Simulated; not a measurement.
# C4O8, r2SCAN: a self-consistent calculation at fixed positions

Program: an electronic-structure code (development build), plane waves with its own PAW datasets. The cell is strained, with displaced atoms. It was generated, and needn't be a real material.

## Input

Lengths are in Å, energies in eV and positions fractional. Keys for the starting density, mixing and convergence are left out.

```yaml
crystal:
  lattice:
    - [5.66898638, 0.01059884, 0.03331021]
    - [0.01059884, 5.69098285, -0.02850399]
    - [0.03331021, -0.02850399, 5.70057139]
  atoms:
    - { symbol: C, position: [0.99556986, 0.99964508, 0.98875868] }
    - { symbol: C, position: [0.50602263, 0.99547271, 0.50170212] }
    - { symbol: C, position: [0.5065705, 0.51015843, 0.00463977] }
    - { symbol: C, position: [0.00152571, 0.49781819, 0.50683079] }
    - { symbol: O, position: [0.10512902, 0.08574896, 0.10868743] }
    - { symbol: O, position: [0.38450742, 0.89080741, 0.60129456] }
    - { symbol: O, position: [0.60114088, 0.39066826, 0.88685938] }
    - { symbol: O, position: [0.89153198, 0.6097861, 0.3868377] }
    - { symbol: O, position: [0.88993987, 0.89442866, 0.92285225] }
    - { symbol: O, position: [0.5960634, 0.10325121, 0.39118289] }
    - { symbol: O, position: [0.38069685, 0.61526768, 0.10459759] }
    - { symbol: O, position: [0.09154335, 0.37981259, 0.61124239] }
kpoints:
  mp_grid: { grid: [3, 3, 3], shift: [0.0, 0.5, 0.5] }
magnetization:
  spin_polarized: false
scf:
  occupations: { method: fermi_dirac }
  lower_state_search: "off"
hamiltonian:
  pseudopotentials: { kind: paw }
  xc: r2scan
basis:
  ecutwfc: 500
```

## Result

- Free energy: -5540.4127 eV per cell, -461.7011 eV per atom (its zero depends on the PAW datasets)
- Energy extrapolated to zero smearing: -5540.4127 eV per cell
- Valence electrons: 64
- k-points at the start of the run: 14
- Spin: not polarised

Electrons near each atom are the smooth valence density's integral over a sphere (radii in Å: C 1.06, O 0.95). The spheres may overlap, only waves up to 11 Å⁻¹ are summed, and the values aren't ionic charges.

| Atom | Electrons |
|---|---|
| C 1 | 8.12 |
| C 2 | 7.38 |
| C 3 | 6.89 |
| C 4 | 6.90 |
| O 5 | 6.33 |
| O 6 | 6.25 |
| O 7 | 6.21 |
| O 8 | 6.12 |
| O 9 | 6.59 |
| O 10 | 6.36 |
| O 11 | 6.21 |
| O 12 | 6.30 |

Long-wave Fourier components of the smooth valence density, as its integral over the cell times exp(-iG·r), in electrons:

| h k l | d, Å | Re | Im |
|---|---|---|---|
| 0 0 1 | 5.700 | 0.63 | -0.73 |
| 0 1 0 | 5.691 | 1.16 | 0.88 |
| 1 0 0 | 5.669 | 0.40 | -0.16 |
| 0 1 -1 | 4.048 | -1.04 | 2.10 |
| 1 0 1 | 4.043 | 0.76 | -0.09 |
| 1 1 0 | 4.024 | 0.61 | -0.71 |
| 1 -1 0 | 4.008 | -0.45 | -0.53 |
| 0 1 1 | 4.007 | 2.01 | 0.01 |
| 1 0 -1 | 3.996 | 0.56 | 0.53 |
| 1 -1 1 | 3.303 | 26.4 | -0.07 |
| 1 1 1 | 3.289 | 28.2 | 1.76 |
| 1 1 -1 | 3.285 | 26.0 | 1.57 |
| 1 -1 -1 | 3.255 | 27.3 | 0.40 |
| 0 0 2 | 2.850 | 16.3 | -0.49 |

This state isn't known to be the ground state.
